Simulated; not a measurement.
# Ga2Ge2Li2, r2SCAN: a self-consistent calculation at fixed positions

Program: an electronic-structure code (development build), plane waves with its own PAW datasets. The cell is a known structure type with other elements put in, at an estimated volume, with no exact symmetry. It was generated, and needn't be a real material.

## Input

Lengths are in Å, energies in eV and positions fractional. Keys for the starting density, mixing and convergence are left out.

```yaml
crystal:
  lattice:
    - [4.25104717, 0.00034207, -0.00391302]
    - [-2.12522668, 3.67350109, 0.00632885]
    - [-0.00635727, 0.00820365, 6.91767089]
  atoms:
    - { symbol: Ga, position: [0.343184, 0.670653, 0.061457] }
    - { symbol: Ga, position: [0.66697, 0.357488, 0.554226] }
    - { symbol: Ge, position: [0.32372, 0.678766, 0.441105] }
    - { symbol: Ge, position: [0.65387, 0.345221, 0.941682] }
    - { symbol: Li, position: [0.989495, 0.986647, 0.258628] }
    - { symbol: Li, position: [0.004307, 0.012942, 0.763589] }
kpoints:
  mp_grid: { grid: [5, 5, 3], shift: [0.0, 0.5, 0.0] }
magnetization:
  spin_polarized: false
scf:
  occupations: { method: fermi_dirac }
  lower_state_search: "off"
hamiltonian:
  pseudopotentials: { kind: paw }
  xc: r2scan
basis:
  ecutwfc: 500
```

## Result

- Free energy: -16598.4307 eV per cell, -2766.4051 eV per atom (its zero depends on the PAW datasets)
- Energy extrapolated to zero smearing: -16598.4240 eV per cell
- Valence electrons: 60
- k-points at the start of the run: 38
- Spin: not polarised

Electrons near each atom are the smooth valence density's integral over a sphere (radii in Å: Ga 1.40, Ge 1.40, Li 1.40). The spheres may overlap, only waves up to 11 Å⁻¹ are summed, and the values aren't ionic charges.

| Atom | Electrons |
|---|---|
| Ga 1 | 12.16 |
| Ga 2 | 12.14 |
| Ge 3 | 13.11 |
| Ge 4 | 13.09 |
| Li 5 | 2.59 |
| Li 6 | 2.57 |

Long-wave Fourier components of the smooth valence density, as the integral over the cell of the density times exp(-iG·r), in electrons:

| h k l | d, Å | Re | Im |
|---|---|---|---|
| 0 0 1 | 6.918 | -0.09 | -0.56 |
| 1 0 0 | 3.680 | -17.5 | -0.36 |
| 1 -1 0 | 3.679 | -14.9 | -1.96 |
| 0 1 0 | 3.674 | -17.8 | 1.81 |
| 0 0 2 | 3.459 | 26.2 | 1.68 |
| 1 -1 -1 | 3.252 | -10.7 | -1.69 |
| 1 0 -1 | 3.249 | 10.4 | 1.22 |
| 1 0 1 | 3.248 | -13.3 | 1.15 |
| 0 1 1 | 3.248 | 12.5 | -2.44 |
| 1 -1 1 | 3.245 | 13.9 | 1.23 |
| 0 1 -1 | 3.241 | -12.0 | -0.95 |
| 1 -1 -2 | 2.524 | -15.6 | -1.09 |
| 0 1 2 | 2.521 | -15.9 | 1.26 |
| 1 0 -2 | 2.521 | -16.3 | -0.16 |

This state isn't known to be the ground state.
